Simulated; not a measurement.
# O6Ca2RhW, a composed functional: a self-consistent calculation at fixed positions

Program: an electronic-structure code (development build), plane waves with its own PAW datasets. The cell is a known structure type with other elements put in, at an estimated volume. It was generated, and needn't be a real material.

## Input

Lengths are in Å, energies in eV and positions fractional. Keys for the starting density, mixing and convergence are left out.

```yaml
crystal:
  lattice:
    - [0.0, 5.267012, 0.0]
    - [5.267012, 0.0, 0.0]
    - [2.633506, 2.633506, -4.082618]
  atoms:
    - { symbol: O, position: [0.2261, 0.2261, 0.5478] }
    - { symbol: O, position: [0.7739, 0.7739, 0.4522] }
    - { symbol: Ca, position: [0.75, 0.25, 0.5] }
    - { symbol: Ca, position: [0.25, 0.75, 0.5] }
    - { symbol: O, position: [0.2872, 0.207, 0.0] }
    - { symbol: O, position: [0.207, 0.7128, 0.0] }
    - { symbol: O, position: [0.7128, 0.793, 0.0] }
    - { symbol: O, position: [0.793, 0.2872, 0.0] }
    - { symbol: Rh, position: [0.5, 0.5, 0.0] }
    - { symbol: W, position: [0.0, 0.0, 0.0] }
kpoints:
  mp_grid: { grid: [4, 4, 5], shift: [0.5, 0.5, 0.0] }
magnetization:
  spin_polarized: false
scf:
  occupations: { method: fermi_dirac }
  lower_state_search: "off"
hamiltonian:
  pseudopotentials: { kind: paw }
  xc: { exchange: rpw86, correlation: lda }
basis:
  ecutwfc: 420
```

## Result

- Free energy: -24246.8918 eV per cell, -2424.6892 eV per atom (its zero depends on the PAW datasets)
- Energy extrapolated to zero smearing: -24246.8574 eV per cell
- Valence electrons: 87
- k-points at the start of the run: 40
- Spin: not polarised

Electrons near each atom are the smooth valence density's integral over a sphere (radii in Å: O 0.95, Ca 1.40, Rh 1.40, W 1.40). The spheres may overlap, only waves up to 11 Å⁻¹ are summed, and the values aren't ionic charges.

| Atom | Electrons |
|---|---|
| O 1 | 5.86 |
| O 2 | 5.86 |
| Ca 3 | 8.41 |
| Ca 4 | 8.41 |
| O 5 | 5.93 |
| O 6 | 5.93 |
| O 7 | 5.93 |
| O 8 | 5.93 |
| Rh 9 | 17.16 |
| W 10 | 14.23 |

Long-wave Fourier components of the smooth valence density, as its integral over the cell times exp(-iG·r), in electrons:

| h k l | d, Å | Re | Im |
|---|---|---|---|
| 0 1 0 | 4.426 | -1.60 | 0.00 |
| 0 1 1 | 4.426 | -1.60 | 0.00 |
| 1 0 0 | 4.426 | -1.60 | 0.00 |
| 1 0 1 | 4.426 | -1.60 | 0.00 |
| 0 0 1 | 4.083 | 19.4 | 0.00 |
| 1 1 1 | 3.724 | 16.9 | 0.00 |
| 1 -1 0 | 3.724 | 16.9 | 0.00 |
| 1 1 0 | 2.752 | 17.4 | 0.00 |
| 1 1 2 | 2.752 | 17.4 | 0.00 |
| 1 -1 1 | 2.752 | 17.4 | 0.00 |
| 1 -1 -1 | 2.752 | 17.4 | 0.00 |
| 0 2 1 | 2.634 | 19.5 | 0.00 |
| 2 0 1 | 2.634 | 19.5 | 0.00 |
| 0 1 2 | 2.418 | -6.26 | 0.00 |

This state isn't known to be the ground state.
